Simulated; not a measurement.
# Mo6Os2, PBEsol: a self-consistent calculation at fixed positions

Program: an electronic-structure code (development build), plane waves with its own PAW datasets. The cell is strained, with displaced atoms. It was generated, and needn't be a real material.

## Input

Lengths are in Å, energies in eV and positions fractional. Keys for the starting density, mixing and convergence are left out.

```yaml
crystal:
  lattice:
    - [5.15528, 0.043036, 0.0595]
    - [0.043036, 4.886442, -0.096119]
    - [0.0595, -0.096119, 5.234744]
  atoms:
    - { symbol: Mo, position: [0.243168, 0.974623, 0.485382] }
    - { symbol: Mo, position: [0.502207, 0.744075, 0.011583] }
    - { symbol: Mo, position: [0.774883, 0.987874, 0.504679] }
    - { symbol: Mo, position: [0.446451, 0.23098, 0.050559] }
    - { symbol: Mo, position: [0.02203, 0.507365, 0.751072] }
    - { symbol: Mo, position: [0.010742, 0.541601, 0.24884] }
    - { symbol: Os, position: [0.011622, 0.001955, 0.01303] }
    - { symbol: Os, position: [0.506749, 0.493416, 0.535661] }
kpoints:
  mp_grid: { grid: [4, 4, 4], shift: [0.0, 0.5, 0.0] }
magnetization:
  spin_polarized: false
scf:
  occupations: { method: gaussian, width: 0.0383 }
  lower_state_search: "off"
hamiltonian:
  pseudopotentials: { kind: paw }
  xc: pbesol
basis:
  ecutwfc: 420
```

## Result

- Free energy: -51884.7425 eV per cell, -6485.5928 eV per atom (its zero depends on the PAW datasets)
- Energy extrapolated to zero smearing: -51884.7385 eV per cell
- Valence electrons: 116
- k-points at the start of the run: 32
- Spin: not polarised

Electrons near each atom are the smooth valence density's integral over a sphere (radii in Å: Mo 1.40, Os 1.40). The spheres may overlap, only waves up to 11 Å⁻¹ are summed, and the values aren't ionic charges.

| Atom | Electrons |
|---|---|
| Mo 1 | 12.86 |
| Mo 2 | 12.83 |
| Mo 3 | 12.75 |
| Mo 4 | 12.90 |
| Mo 5 | 12.71 |
| Mo 6 | 12.82 |
| Os 7 | 14.99 |
| Os 8 | 14.84 |

Long-wave Fourier components of the smooth valence density, as its integral over the cell times exp(-iG·r), in electrons:

| h k l | d, Å | Re | Im |
|---|---|---|---|
| 0 0 1 | 5.231 | -0.11 | -3.24 |
| 1 0 0 | 5.154 | 2.74 | -6.41 |
| 0 1 0 | 4.883 | 1.14 | 5.32 |
| 1 0 1 | 3.715 | 0.47 | -3.97 |
| 0 1 -1 | 3.640 | 3.62 | 3.11 |
| 1 0 -1 | 3.629 | 3.63 | -3.97 |
| 1 1 0 | 3.577 | 2.52 | 2.93 |
| 1 -1 0 | 3.514 | 6.65 | -2.43 |
| 0 1 1 | 3.503 | 3.49 | -5.66 |
| 1 -1 1 | 2.977 | -3.65 | 1.56 |
| 1 1 -1 | 2.969 | -6.84 | -3.92 |
| 1 1 1 | 2.936 | -3.44 | -0.08 |
| 1 -1 -1 | 2.860 | 5.63 | 0.08 |
| 0 0 2 | 2.615 | 26.4 | -8.66 |

This state isn't known to be the ground state.
